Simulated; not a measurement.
# AuCrO2, PBE: a self-consistent calculation at fixed positions

Program: an electronic-structure code (development build), plane waves with its own PAW datasets. The cell is a known structure type with other elements put in, at an estimated volume. It was generated, and needn't be a real material.

## Input

Lengths are in Å, energies in eV and positions fractional. Keys for the starting density, mixing and convergence are left out.

```yaml
crystal:
  lattice:
    - [3.6815209, 0.0, 0.0]
    - [0.0, 3.6815209, 0.0]
    - [0.0, 0.0, 3.0334529]
  atoms:
    - { symbol: Au, position: [0.5, 0.5, 0.5] }
    - { symbol: Cr, position: [0.0, 0.0, 0.0], spin: 3, spin_axis: [1.0, 0.0, 0.0] }
    - { symbol: O, position: [0.0, 0.5, 0.0] }
    - { symbol: O, position: [0.5, 0.0, 0.0] }
kpoints:
  mp_grid: { grid: [5, 5, 6], shift: [0.5, 0.5, 0.0] }
magnetization:
  noncollinear: true
  spin_orbit: false
  spin_spiral: { q: [0.0, 0.0, 0.5] }
scf:
  occupations: { method: fermi_dirac }
hamiltonian:
  pseudopotentials: { kind: paw }
  xc: pbe
basis:
  ecutwfc: 420
```

## Result

- Free energy: -17658.0859 eV per cell, -4414.5215 eV per atom (its zero depends on the PAW datasets)
- Energy extrapolated to zero smearing: -17658.0392 eV per cell
- Valence electrons: 45
- k-points at the start of the run: 24
- Spin: spinor wavefunctions

Electrons near each atom are the smooth valence density's integral over a sphere (radii in Å: Au 1.40, Cr 1.40, O 0.95). The spheres may overlap, only waves up to 11 Å⁻¹ are summed, and the values aren't ionic charges. The spin moments are the program's own, under a smooth weight round each atom that overlaps its neighbours', so an atom can show some of a neighbour's spin and they needn't add up to the total. Each is in the spiral's frame at its atom.

| Atom | Electrons | Spin moment (x, y, z), μB |
|---|---|---|
| Au 1 | 17.90 | 0.00, 0.00, 0.00 |
| Cr 2 | 14.74 | 2.29, 0.00, 0.00 |
| O 3 | 5.76 | 0.31, 0.00, 0.00 |
| O 4 | 5.76 | 0.31, 0.00, 0.00 |

Long-wave Fourier components of the smooth valence density, as its integral over the cell times exp(-iG·r), in electrons:

| h k l | d, Å | Re | Im |
|---|---|---|---|
| 0 1 0 | 3.682 | -3.18 | 0.00 |
| 1 0 0 | 3.682 | -3.18 | 0.00 |
| 0 0 1 | 3.034 | 6.40 | 0.00 |
| 1 1 0 | 2.603 | 10.7 | 0.00 |
| 1 -1 0 | 2.603 | 10.7 | 0.00 |
| 0 1 1 | 2.341 | 16.8 | 0.00 |
| 0 1 -1 | 2.341 | 16.8 | 0.00 |
| 1 0 1 | 2.341 | 16.8 | 0.00 |
| 1 0 -1 | 2.341 | 16.8 | 0.00 |
| 1 1 1 | 1.976 | -6.39 | 0.00 |
| 1 1 -1 | 1.976 | -6.39 | 0.00 |
| 1 -1 1 | 1.976 | -6.39 | 0.00 |
| 1 -1 -1 | 1.976 | -6.39 | 0.00 |
| 0 2 0 | 1.841 | 17.5 | 0.00 |

This state isn't known to be the ground state.
